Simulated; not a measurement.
# Mg4Pt2Si2, PBE: a self-consistent calculation at fixed positions

Program: an electronic-structure code (development build), plane waves with its own PAW datasets. The cell is strained, with displaced atoms. It was generated, and needn't be a real material.

## Input

Lengths are in Å, energies in eV and positions fractional. Keys for the starting density, mixing and convergence are left out.

```yaml
crystal:
  lattice:
    - [2.126177, 3.670961, -0.008162]
    - [-2.127116, 3.671503, 0.000137]
    - [-0.016666, -0.009303, 8.454992]
  atoms:
    - { symbol: Mg, position: [0.350256, 0.314208, 0.573705] }
    - { symbol: Mg, position: [0.630768, 0.666796, 0.073849] }
    - { symbol: Mg, position: [0.330211, 0.3345, 0.925592] }
    - { symbol: Mg, position: [0.653335, 0.677763, 0.431176] }
    - { symbol: Pt, position: [0.323446, 0.326745, 0.243682] }
    - { symbol: Pt, position: [0.678462, 0.657319, 0.754354] }
    - { symbol: Si, position: [0.991119, 0.01331, 0.244537] }
    - { symbol: Si, position: [0.968819, 0.033855, 0.750887] }
kpoints:
  mp_grid: { grid: [5, 5, 2], shift: [0.5, 0.0, 0.5] }
magnetization:
  spin_polarized: false
scf:
  occupations: { method: fermi_dirac }
  lower_state_search: "off"
hamiltonian:
  pseudopotentials: { kind: paw }
  xc: pbe
basis:
  ecutwfc: 420
```

## Result

- Free energy: -34017.2578 eV per cell, -4252.1572 eV per atom (its zero depends on the PAW datasets)
- Energy extrapolated to zero smearing: -34017.2167 eV per cell
- Valence electrons: 84
- k-points at the start of the run: 25
- Spin: not polarised

Electrons near each atom are the smooth valence density's integral over a sphere (radii in Å: Mg 1.40, Pt 1.40, Si 1.40). The spheres may overlap, only waves up to 11 Å⁻¹ are summed, and the values aren't ionic charges.

| Atom | Electrons |
|---|---|
| Mg 1 | 9.15 |
| Mg 2 | 9.20 |
| Mg 3 | 9.19 |
| Mg 4 | 9.12 |
| Pt 5 | 17.26 |
| Pt 6 | 17.29 |
| Si 7 | 3.55 |
| Si 8 | 3.61 |

Long-wave Fourier components of the smooth valence density, as the integral over the cell of the density times exp(-iG·r), in electrons:

| h k l | d, Å | Re | Im |
|---|---|---|---|
| 0 0 1 | 8.455 | 1.13 | 0.29 |
| 0 0 2 | 4.228 | -12.0 | -0.74 |
| 0 1 0 | 3.681 | -23.8 | -1.30 |
| 1 0 0 | 3.680 | -25.8 | -0.51 |
| 1 1 0 | 3.671 | -24.6 | -1.55 |
| 1 0 -1 | 3.380 | 10.9 | -1.84 |
| 0 1 1 | 3.378 | -10.3 | -1.12 |
| 0 1 -1 | 3.372 | 7.30 | 0.99 |
| 1 1 -1 | 3.370 | -7.35 | -0.34 |
| 1 0 1 | 3.369 | -11.4 | -0.65 |
| 1 1 1 | 3.365 | 9.25 | -0.40 |
| 0 0 3 | 2.818 | -2.89 | 0.11 |
| 1 0 -2 | 2.782 | -1.46 | -1.93 |
| 0 1 2 | 2.779 | -0.49 | 0.85 |

This state isn't known to be the ground state.
